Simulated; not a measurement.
# Cd2Bi4S8, PBE: a self-consistent calculation at fixed positions

Program: an electronic-structure code (development build), plane waves with its own PAW datasets. The cell is a known structure type with other elements put in, then strained and with its atoms displaced. It was generated, and needn't be a real material.

## Input

Lengths are in Å, energies in eV and positions fractional. Keys for the starting density, mixing and convergence are left out.

```yaml
crystal:
  lattice:
    - [-0.014481, 5.729502, 5.685611]
    - [5.703314, -0.00878, 5.67991]
    - [5.667543, 5.68803, 0.026991]
  atoms:
    - { symbol: Cd, position: [0.126711, 0.117643, 0.12222] }
    - { symbol: Cd, position: [0.900909, 0.877993, 0.879391] }
    - { symbol: Bi, position: [0.496712, 0.523806, 0.504965] }
    - { symbol: Bi, position: [0.998901, 0.495627, 0.489428] }
    - { symbol: Bi, position: [0.485463, 0.514971, 0.018113] }
    - { symbol: Bi, position: [0.563888, 0.956055, 0.501725] }
    - { symbol: S, position: [0.262614, 0.262681, 0.274145] }
    - { symbol: S, position: [0.294831, 0.725884, 0.735219] }
    - { symbol: S, position: [0.257099, 0.247336, 0.740989] }
    - { symbol: S, position: [0.683811, 0.355918, 0.709439] }
    - { symbol: S, position: [0.693649, 0.218885, 0.332689] }
    - { symbol: S, position: [0.725249, 0.733279, 0.749379] }
    - { symbol: S, position: [0.273616, 0.766994, 0.247831] }
    - { symbol: S, position: [0.686411, 0.733008, 0.313609] }
kpoints:
  mp_grid: { grid: [3, 3, 3], shift: [0.0, 0.5, 0.0] }
magnetization:
  spin_polarized: false
scf:
  occupations: { method: fermi_dirac }
  lower_state_search: "off"
hamiltonian:
  pseudopotentials: { kind: paw }
  xc: pbe
basis:
  ecutwfc: 420
```

## Result

- Free energy: -73310.1946 eV per cell, -5236.4425 eV per atom (its zero depends on the PAW datasets)
- Energy extrapolated to zero smearing: -73310.1561 eV per cell
- Valence electrons: 148
- k-points at the start of the run: 14
- Spin: not polarised

Electrons near each atom are the smooth valence density's integral over a sphere (radii in Å: Cd 1.40, Bi 1.40, S 1.32). The spheres may overlap, only waves up to 11 Å⁻¹ are summed, and the values aren't ionic charges.

| Atom | Electrons |
|---|---|
| Cd 1 | 18.72 |
| Cd 2 | 18.46 |
| Bi 3 | 13.21 |
| Bi 4 | 12.68 |
| Bi 5 | 12.71 |
| Bi 6 | 13.08 |
| S 7 | 5.30 |
| S 8 | 5.40 |
| S 9 | 5.24 |
| S 10 | 5.56 |
| S 11 | 5.45 |
| S 12 | 5.46 |
| S 13 | 5.37 |
| S 14 | 5.63 |

Long-wave Fourier components of the smooth valence density, as its integral over the cell times exp(-iG·r), in electrons:

| h k l | d, Å | Re | Im |
|---|---|---|---|
| 1 0 0 | 6.596 | -6.48 | 0.08 |
| 0 1 0 | 6.587 | -3.04 | 7.48 |
| 1 1 1 | 6.574 | 4.90 | 1.70 |
| 0 0 1 | 6.532 | -6.62 | -0.93 |
| 1 0 1 | 5.713 | 3.64 | -9.61 |
| 0 1 1 | 5.692 | 2.26 | -4.20 |
| 1 1 0 | 5.669 | 3.47 | -4.00 |
| 1 -1 0 | 4.050 | 35.3 | 5.79 |
| 2 1 1 | 4.036 | -29.0 | 8.54 |
| 1 2 1 | 4.024 | -32.4 | -4.96 |
| 1 1 2 | 4.015 | -31.1 | -1.83 |
| 0 1 -1 | 4.013 | 32.6 | 1.21 |
| 1 0 -1 | 4.009 | 33.3 | -10.4 |
| 2 0 1 | 3.454 | -29.2 | 10.8 |

This state isn't known to be the ground state.
